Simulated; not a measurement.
# I4Al4La6, PBE: a self-consistent calculation at fixed positions

Program: an electronic-structure code (development build), plane waves with its own PAW datasets. The cell is a slab in vacuum. It was generated, and needn't be a real material.

## Input

Lengths are in Å, energies in eV and positions fractional. Keys for the starting density, mixing and convergence are left out.

```yaml
crystal:
  lattice:
    - [4.257629, 0.0, 0.0]
    - [-2.202952, 9.782237, 0.0]
    - [0.0, 0.0, 20.575102]
  atoms:
    - { symbol: I, position: [0.819897, 0.69543, 0.427369] }
    - { symbol: I, position: [0.412218, 0.997951, 0.084385] }
    - { symbol: Al, position: [0.235096, 0.466209, 0.235486] }
    - { symbol: Al, position: [0.096368, 0.202327, 0.269589] }
    - { symbol: La, position: [0.681586, 0.397103, 0.349841] }
    - { symbol: La, position: [0.625768, 0.252304, 0.150725] }
    - { symbol: La, position: [0.32365, 0.724511, 0.29876] }
    - { symbol: La, position: [0.91587, 0.928785, 0.206127] }
    - { symbol: La, position: [0.321263, 0.633888, 0.10726] }
    - { symbol: La, position: [0.99105, 0.067261, 0.416926] }
    - { symbol: I, position: [0.175951, 0.324674, 0.488174] }
    - { symbol: I, position: [0.199874, 0.332119, 0.042122] }
    - { symbol: Al, position: [0.812935, 0.617269, 0.214932] }
    - { symbol: Al, position: [0.521185, 0.07405, 0.296272] }
kpoints:
  mp_grid: { grid: [4, 2, 1], shift: [0.5, 0.5, 0.0] }
magnetization:
  spin_polarized: false
scf:
  occupations: { method: fermi_dirac }
  lower_state_search: "off"
hamiltonian:
  pseudopotentials: { kind: paw }
  xc: pbe
basis:
  ecutwfc: 420
```

## Result

- Free energy: -69711.7106 eV per cell, -4979.4079 eV per atom (its zero depends on the PAW datasets)
- Energy extrapolated to zero smearing: -69711.5100 eV per cell
- Valence electrons: 146
- k-points at the start of the run: 4
- Spin: not polarised

Electrons near each atom are the smooth valence density's integral over a sphere (radii in Å: I 1.40, Al 1.40, La 1.40). The spheres may overlap, only waves up to 11 Å⁻¹ are summed, and the values aren't ionic charges.

| Atom | Electrons |
|---|---|
| I 1 | 15.11 |
| I 2 | 15.18 |
| Al 3 | 2.24 |
| Al 4 | 2.26 |
| La 5 | 8.19 |
| La 6 | 8.27 |
| La 7 | 8.34 |
| La 8 | 8.31 |
| La 9 | 8.23 |
| La 10 | 8.20 |
| I 11 | 15.14 |
| I 12 | 15.16 |
| Al 13 | 2.30 |
| Al 14 | 2.19 |

Long-wave Fourier components of the smooth valence density, as the integral over the cell of the density times exp(-iG·r), in electrons:

| h k l | d, Å | Re | Im |
|---|---|---|---|
| 0 0 1 | 20.575 | -2.69 | -82.9 |
| 0 0 2 | 10.288 | 21.9 | -7.16 |
| 0 1 0 | 9.782 | -4.31 | -14.1 |
| 0 1 1 | 8.835 | 14.3 | -9.20 |
| 0 1 -1 | 8.835 | 8.76 | -3.92 |
| 0 1 2 | 7.089 | -19.3 | -31.4 |
| 0 1 -2 | 7.089 | 2.54 | -9.59 |
| 0 0 3 | 6.858 | -10.4 | -47.0 |
| 0 1 3 | 5.616 | -9.99 | 1.90 |
| 0 1 -3 | 5.616 | 0.95 | 3.83 |
| 0 0 4 | 5.144 | -2.01 | -3.86 |
| 0 2 0 | 4.891 | -14.4 | 8.98 |
| 0 2 1 | 4.758 | 14.8 | 9.54 |
| 0 2 -1 | 4.758 | 17.3 | 2.75 |

This state isn't known to be the ground state.
